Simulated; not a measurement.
# VPbO3, a composed functional: a self-consistent calculation at fixed positions

Program: an electronic-structure code (development build), plane waves with its own PAW datasets. The cell is a known structure type with other elements put in, at an estimated volume. It was generated, and needn't be a real material.

## Input

Lengths are in Å, energies in eV and positions fractional. Keys for the starting density, mixing and convergence are left out.

```yaml
crystal:
  lattice:
    - [3.9215653, 0.0, 0.0]
    - [0.0, 3.9215653, 0.0]
    - [0.0, 0.0, 4.1736338]
  atoms:
    - { symbol: V, position: [0.0, 0.0, 0.0337] }
    - { symbol: Pb, position: [0.5, 0.5, 0.5] }
    - { symbol: O, position: [0.0, 0.0, 0.6088] }
    - { symbol: O, position: [0.5, 0.0, 0.1123] }
    - { symbol: O, position: [0.0, 0.5, 0.1123] }
kpoints:
  mp_grid: { grid: [5, 5, 4], shift: [0.5, 0.5, 0.5] }
magnetization:
  spin_polarized: false
scf:
  occupations: { method: cold, width: 0.2183 }
  lower_state_search: "off"
hamiltonian:
  pseudopotentials: { kind: paw }
  xc:
    exchange: { pbe: { weight: 1.0, kappa: 0.683, mu: 0.2782 } }
    correlation: pbe
basis:
  ecutwfc: 420
```

## Result

- Free energy: -16638.3010 eV per cell, -3327.6602 eV per atom (its zero depends on the PAW datasets)
- Energy extrapolated to zero smearing: -16638.2766 eV per cell
- Valence electrons: 45
- k-points at the start of the run: 12
- Spin: not polarised

Electrons near each atom are the smooth valence density's integral over a sphere (radii in Å: V 1.40, Pb 1.40, O 0.95). The spheres may overlap, only waves up to 11 Å⁻¹ are summed, and the values aren't ionic charges.

| Atom | Electrons |
|---|---|
| V 1 | 13.07 |
| Pb 2 | 11.81 |
| O 3 | 5.66 |
| O 4 | 5.67 |
| O 5 | 5.67 |

Long-wave Fourier components of the smooth valence density, as its integral over the cell times exp(-iG·r), in electrons:

| h k l | d, Å | Re | Im |
|---|---|---|---|
| 0 0 1 | 4.174 | 3.93 | -5.50 |
| 0 1 0 | 3.922 | 5.37 | 0.00 |
| 1 0 0 | 3.922 | 5.37 | 0.00 |
| 0 1 1 | 2.858 | 11.5 | 1.08 |
| 0 1 -1 | 2.858 | 11.5 | -1.08 |
| 1 0 1 | 2.858 | 11.5 | 1.08 |
| 1 0 -1 | 2.858 | 11.5 | -1.08 |
| 1 1 0 | 2.773 | 10.3 | 0.00 |
| 1 -1 0 | 2.773 | 10.3 | 0.00 |
| 1 1 1 | 2.310 | -7.24 | 5.64 |
| 1 1 -1 | 2.310 | -7.24 | -5.64 |
| 1 -1 1 | 2.310 | -7.24 | 5.64 |
| 1 -1 -1 | 2.310 | -7.24 | -5.64 |
| 0 0 2 | 2.087 | 11.7 | -12.0 |

This state isn't known to be the ground state.
